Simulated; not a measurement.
# Ru2Sr4H12, r2SCAN: a self-consistent calculation at fixed positions

Program: an electronic-structure code (development build), plane waves with its own PAW datasets. The cell is strained, with displaced atoms. It was generated, and needn't be a real material.

## Input

Lengths are in Å, energies in eV and positions fractional. Keys for the starting density, mixing and convergence are left out.

```yaml
crystal:
  lattice:
    - [-3.810991, 7.476257, 3.669463]
    - [3.598858, -0.070622, 3.598575]
    - [3.588652, 3.657167, -0.060416]
  atoms:
    - { symbol: Ru, position: [0.002872, 0.984629, 0.025968] }
    - { symbol: Ru, position: [0.50774, 0.465248, 0.026639] }
    - { symbol: Sr, position: [0.147626, 0.402798, 0.223854] }
    - { symbol: Sr, position: [0.638264, 0.874952, 0.23356] }
    - { symbol: Sr, position: [0.377492, 0.109726, 0.754616] }
    - { symbol: Sr, position: [0.867198, 0.601587, 0.768408] }
    - { symbol: H, position: [0.391272, 0.606188, 0.228708] }
    - { symbol: H, position: [0.899529, 0.114474, 0.215782] }
    - { symbol: H, position: [0.113742, 0.872769, 0.209448] }
    - { symbol: H, position: [0.611008, 0.405016, 0.223212] }
    - { symbol: H, position: [0.110754, 0.85441, 0.785232] }
    - { symbol: H, position: [0.613869, 0.37546, 0.801605] }
    - { symbol: H, position: [0.385626, 0.626387, 0.777316] }
    - { symbol: H, position: [0.881353, 0.098227, 0.79445] }
    - { symbol: H, position: [0.091653, 0.338159, 0.796523] }
    - { symbol: H, position: [0.592865, 0.856214, 0.779433] }
    - { symbol: H, position: [0.386129, 0.166273, 0.246494] }
    - { symbol: H, position: [0.897129, 0.65547, 0.206253] }
kpoints:
  mp_grid: { grid: [2, 4, 4], shift: [0.5, 0.5, 0.0] }
magnetization:
  spin_polarized: false
scf:
  occupations: { method: fermi_dirac }
  lower_state_search: "off"
hamiltonian:
  pseudopotentials: { kind: paw }
  xc: r2scan
basis:
  ecutwfc: 500
```

## Result

- Free energy: -26203.3008 eV per cell, -1455.7389 eV per atom (its zero depends on the PAW datasets)
- Energy extrapolated to zero smearing: -26203.3008 eV per cell
- Valence electrons: 84
- k-points at the start of the run: 16
- Spin: not polarised

Electrons near each atom are the smooth valence density's integral over a sphere (radii in Å: Ru 1.40, Sr 1.40, H 0.66). The spheres may overlap, only waves up to 11 Å⁻¹ are summed, and the values aren't ionic charges.

| Atom | Electrons |
|---|---|
| Ru 1 | 16.11 |
| Ru 2 | 16.12 |
| Sr 3 | 8.11 |
| Sr 4 | 8.11 |
| Sr 5 | 8.11 |
| Sr 6 | 8.10 |
| H 7 | 0.73 |
| H 8 | 0.79 |
| H 9 | 0.81 |
| H 10 | 0.83 |
| H 11 | 0.70 |
| H 12 | 0.80 |
| H 13 | 0.69 |
| H 14 | 0.70 |
| H 15 | 0.75 |
| H 16 | 0.70 |
| H 17 | 0.79 |
| H 18 | 0.76 |

Long-wave Fourier components of the smooth valence density, as the integral over the cell of the density times exp(-iG·r), in electrons:

| h k l | d, Å | Re | Im |
|---|---|---|---|
| 1 0 0 | 8.617 | -0.70 | 0.47 |
| 1 0 1 | 4.445 | 0.45 | 0.70 |
| 0 1 0 | 4.393 | -0.76 | -0.70 |
| 0 1 1 | 4.332 | 0.10 | -0.49 |
| 2 0 0 | 4.309 | 23.9 | -1.28 |
| 1 -1 0 | 4.252 | 24.4 | -4.68 |
| 0 0 1 | 4.239 | 29.3 | -4.08 |
| 1 1 1 | 4.145 | 27.8 | -1.06 |
| 2 0 1 | 3.714 | 2.70 | -4.14 |
| 1 1 0 | 3.646 | 3.55 | 3.70 |
| 1 -1 -1 | 3.644 | 3.35 | 2.23 |
| 2 -1 0 | 3.415 | 0.47 | 2.51 |
| 1 0 -1 | 3.378 | 1.21 | 0.56 |
| 2 1 1 | 3.332 | 0.73 | -1.31 |

This state isn't known to be the ground state.
